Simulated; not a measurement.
# Bi2O4YbBr, revPBE +U: a self-consistent calculation at fixed positions

Program: an electronic-structure code (development build), plane waves with its own PAW datasets. The cell is a crystal's, with a point defect. It was generated, and needn't be a real material.

## Input

Lengths are in Å, energies in eV and positions fractional. Keys for the starting density, mixing and convergence are left out.

```yaml
crystal:
  lattice:
    - [3.755022, -0.030363, -0.037237]
    - [-0.030363, 3.702507, -0.020604]
    - [-0.088069, -0.048729, 8.980365]
  atoms:
    - { symbol: Bi, position: [0.411916, 0.481536, 0.733343] }
    - { symbol: Bi, position: [0.514596, 0.493069, 0.279359] }
    - { symbol: O, position: [0.502981, 0.885325, 0.833892] }
    - { symbol: O, position: [0.083473, 0.531031, 0.859281] }
    - { symbol: O, position: [0.502465, 0.04802, 0.181874] }
    - { symbol: O, position: [0.969989, 0.494928, 0.134084] }
    - { symbol: Yb, position: [0.938756, 0.988035, 0.979551], spin: 1.0 }
    - { symbol: Br, position: [0.002023, 0.055748, 0.508109] }
kpoints:
  mp_grid: { grid: [5, 5, 2], shift: [0.5, 0.5, 0.5] }
magnetization:
  spin_polarized: true
scf:
  occupations: { method: fermi_dirac }
  lower_state_search: "off"
hamiltonian:
  pseudopotentials: { kind: paw }
  xc: revpbe
  hubbard:
    projectors: all-electron-ortho-atomic
    sites: [{ species: Yb, l: f, u_eff: 3.18 }]
basis:
  ecutwfc: 420
```

## Result

- Free energy: -43677.0781 eV per cell, -5459.6348 eV per atom (its zero depends on the PAW datasets)
- Energy extrapolated to zero smearing: -43677.0519 eV per cell
- Valence electrons: 85
- k-points at the start of the run: 25
- Spin: collinear
- Total spin moment of the cell: about 0.9 μB

Electrons near each atom are the smooth valence density's integral over a sphere (radii in Å: Bi 1.40, O 0.95, Yb 1.40, Br 1.40). The spheres may overlap, only waves up to 11 Å⁻¹ are summed, and the values aren't ionic charges. The spin moments are the program's own, from other spheres that don't overlap.

| Atom | Electrons | Spin moment, μB |
|---|---|---|
| Bi 1 | 14.20 | 0.00 |
| Bi 2 | 13.15 | 0.00 |
| O 3 | 6.02 | 0.01 |
| O 4 | 6.10 | 0.01 |
| O 5 | 5.85 | 0.02 |
| O 6 | 5.71 | 0.04 |
| Yb 7 | 22.23 | 0.82 |
| Br 8 | 6.15 | 0.01 |

Eigenvalues of the Hubbard occupation matrices (spin up; spin down):

- Yb 7 4f: 1.00 1.00 1.00 1.00 1.00 1.00 1.00; 0.19 1.00 1.00 1.00 1.00 1.00 1.00

Long-wave Fourier components of the smooth valence density, as its integral over the cell times exp(-iG·r), in electrons:

| h k l | d, Å | Re | Im |
|---|---|---|---|
| 0 0 1 | 8.979 | 25.1 | 3.22 |
| 0 0 2 | 4.489 | -4.65 | 6.58 |
| 1 0 0 | 3.754 | 2.54 | 1.33 |
| 0 1 0 | 3.702 | 1.64 | 1.13 |
| 1 0 -1 | 3.488 | 9.53 | 2.77 |
| 1 0 1 | 3.439 | 23.7 | 9.39 |
| 0 1 -1 | 3.436 | 18.5 | 3.09 |
| 0 1 1 | 3.409 | 9.89 | 5.43 |
| 0 0 3 | 2.993 | 2.32 | 6.64 |
| 1 0 -2 | 2.908 | 34.0 | 8.16 |
| 0 1 -2 | 2.872 | 34.2 | -1.75 |
| 1 0 2 | 2.852 | 34.2 | 10.2 |
| 0 1 2 | 2.841 | 23.5 | 3.16 |
| 1 -1 0 | 2.658 | 14.4 | 9.67 |

This state isn't known to be the ground state.
